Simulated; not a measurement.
# Ce4Rh4Si4, PBE: a self-consistent calculation at fixed positions

Program: an electronic-structure code (development build), plane waves with its own PAW datasets. The cell is a known structure type with other elements put in, then strained and with its atoms displaced. It was generated, and needn't be a real material.

## Input

Lengths are in Å, energies in eV and positions fractional. Keys for the starting density, mixing and convergence are left out.

```yaml
crystal:
  lattice:
    - [6.962553, 0.039659, -0.023384]
    - [0.024713, 4.447266, -0.034772]
    - [-0.024817, -0.059221, 7.450015]
  atoms:
    - { symbol: Ce, position: [0.013193, 0.232816, 0.699616] }
    - { symbol: Ce, position: [0.485959, 0.74755, 0.204692] }
    - { symbol: Ce, position: [0.522049, 0.23519, 0.79005] }
    - { symbol: Ce, position: [0.988017, 0.738346, 0.298788] }
    - { symbol: Rh, position: [0.306611, 0.250149, 0.413069] }
    - { symbol: Rh, position: [0.195126, 0.740967, 0.916947] }
    - { symbol: Rh, position: [0.798199, 0.257244, 0.082437] }
    - { symbol: Rh, position: [0.700045, 0.739129, 0.582668] }
    - { symbol: Si, position: [0.19413, 0.24026, 0.077625] }
    - { symbol: Si, position: [0.305962, 0.752964, 0.594777] }
    - { symbol: Si, position: [0.696436, 0.252294, 0.423578] }
    - { symbol: Si, position: [0.811895, 0.743579, 0.909964] }
kpoints:
  mp_grid: { grid: [3, 4, 3], shift: [0.5, 0.0, 0.5] }
magnetization:
  spin_polarized: false
scf:
  occupations: { method: fermi_dirac }
  lower_state_search: "off"
hamiltonian:
  pseudopotentials: { kind: paw }
  xc: pbe
basis:
  ecutwfc: 420
```

## Result

- Free energy: -54468.3036 eV per cell, -4539.0253 eV per atom (its zero depends on the PAW datasets)
- Energy extrapolated to zero smearing: -54467.9901 eV per cell
- Valence electrons: 132
- k-points at the start of the run: 19
- Spin: not polarised

Electrons near each atom are the smooth valence density's integral over a sphere (radii in Å: Ce 1.40, Rh 1.40, Si 1.40). The spheres may overlap, only waves up to 11 Å⁻¹ are summed, and the values aren't ionic charges.

| Atom | Electrons |
|---|---|
| Ce 1 | 9.43 |
| Ce 2 | 9.40 |
| Ce 3 | 9.44 |
| Ce 4 | 9.41 |
| Rh 5 | 16.33 |
| Rh 6 | 16.39 |
| Rh 7 | 16.33 |
| Rh 8 | 16.41 |
| Si 9 | 3.44 |
| Si 10 | 3.45 |
| Si 11 | 3.50 |
| Si 12 | 3.46 |

Long-wave Fourier components of the smooth valence density, as its integral over the cell times exp(-iG·r), in electrons:

| h k l | d, Å | Re | Im |
|---|---|---|---|
| 0 0 1 | 7.449 | -0.60 | 0.30 |
| 1 0 0 | 6.962 | -0.10 | 0.81 |
| 1 0 -1 | 5.103 | 10.5 | -0.98 |
| 1 0 1 | 5.070 | 8.97 | 0.31 |
| 0 1 0 | 4.447 | -1.45 | 0.00 |
| 0 1 -1 | 3.845 | 4.35 | -1.12 |
| 0 1 1 | 3.792 | -5.04 | 1.36 |
| 1 1 0 | 3.767 | 0.16 | 0.09 |
| 1 -1 0 | 3.729 | -0.97 | -1.93 |
| 0 0 2 | 3.725 | 7.28 | -0.15 |
| 2 0 0 | 3.481 | -20.3 | -0.54 |
| 1 1 -1 | 3.384 | 33.8 | -0.23 |
| 1 -1 1 | 3.347 | -35.1 | 0.79 |
| 1 1 1 | 3.339 | 33.2 | 1.47 |

This state isn't known to be the ground state.
